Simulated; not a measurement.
# CaSnB2O6, PBE: a self-consistent calculation at fixed positions

Program: an electronic-structure code (development build), plane waves with its own PAW datasets. The cell is disordered. It was generated, and needn't be a real material.

## Input

Lengths are in Å, energies in eV and positions fractional. Keys for the starting density, mixing and convergence are left out.

```yaml
crystal:
  lattice:
    - [4.725327, -0.546493, 0.641699]
    - [0.590865, 5.140459, 0.939272]
    - [-0.392258, 0.402188, 4.732498]
  atoms:
    - { symbol: Ca, position: [0.407261, 0.057686, 0.944137] }
    - { symbol: Sn, position: [0.827148, 0.800762, 0.5753] }
    - { symbol: B, position: [0.323118, 0.832342, 0.515148] }
    - { symbol: B, position: [0.512867, 0.56668, 0.322622] }
    - { symbol: O, position: [0.954649, 0.777354, 0.054441] }
    - { symbol: O, position: [0.922836, 0.448291, 0.020389] }
    - { symbol: O, position: [0.901272, 0.098065, 0.121369] }
    - { symbol: O, position: [0.642863, 0.213274, 0.356877] }
    - { symbol: O, position: [0.819046, 0.346219, 0.693009] }
    - { symbol: O, position: [0.478338, 0.553929, 0.916904] }
kpoints:
  mp_grid: { grid: [4, 4, 4], shift: [0.0, 0.0, 0.0] }
magnetization:
  spin_polarized: false
scf:
  occupations: { method: fermi_dirac }
hamiltonian:
  pseudopotentials: { kind: paw }
  xc: pbe
basis:
  ecutwfc: 420
```

## Result

- Free energy: -11537.8745 eV per cell, -1153.7874 eV per atom (its zero depends on the PAW datasets)
- Energy extrapolated to zero smearing: -11537.8077 eV per cell
- Valence electrons: 66
- k-points at the start of the run: 36
- Spin: not polarised

Electrons near each atom are the smooth valence density's integral over a sphere (radii in Å: Ca 1.40, Sn 1.40, B 1.15, O 0.95). The spheres may overlap, only waves up to 11 Å⁻¹ are summed, and the values aren't ionic charges.

| Atom | Electrons |
|---|---|
| Ca 1 | 8.44 |
| Sn 2 | 12.21 |
| B 3 | 2.43 |
| B 4 | 2.26 |
| O 5 | 5.46 |
| O 6 | 5.35 |
| O 7 | 5.46 |
| O 8 | 5.44 |
| O 9 | 5.38 |
| O 10 | 5.44 |

Long-wave Fourier components of the smooth valence density, as the integral over the cell of the density times exp(-iG·r), in electrons:

| h k l | d, Å | Re | Im |
|---|---|---|---|
| 0 1 0 | 5.091 | 3.14 | 3.25 |
| 1 0 0 | 4.795 | 3.46 | 18.8 |
| 0 0 1 | 4.610 | 7.92 | 3.25 |
| 0 1 1 | 3.942 | -5.99 | -8.88 |
| 1 1 0 | 3.514 | 0.82 | 3.17 |
| 1 -1 0 | 3.468 | -0.69 | -7.26 |
| 1 0 1 | 3.388 | 0.35 | -9.44 |
| 1 0 -1 | 3.263 | 1.26 | -6.10 |
| 1 1 1 | 3.110 | 4.86 | -11.3 |
| 0 1 -1 | 3.058 | 1.94 | -0.68 |
| 1 -1 -1 | 2.984 | -5.56 | -2.71 |
| 1 -1 1 | 2.599 | -0.99 | 0.09 |
| 1 1 -1 | 2.559 | -4.63 | -0.18 |
| 0 2 0 | 2.545 | -3.08 | 0.59 |

This state isn't known to be the ground state.
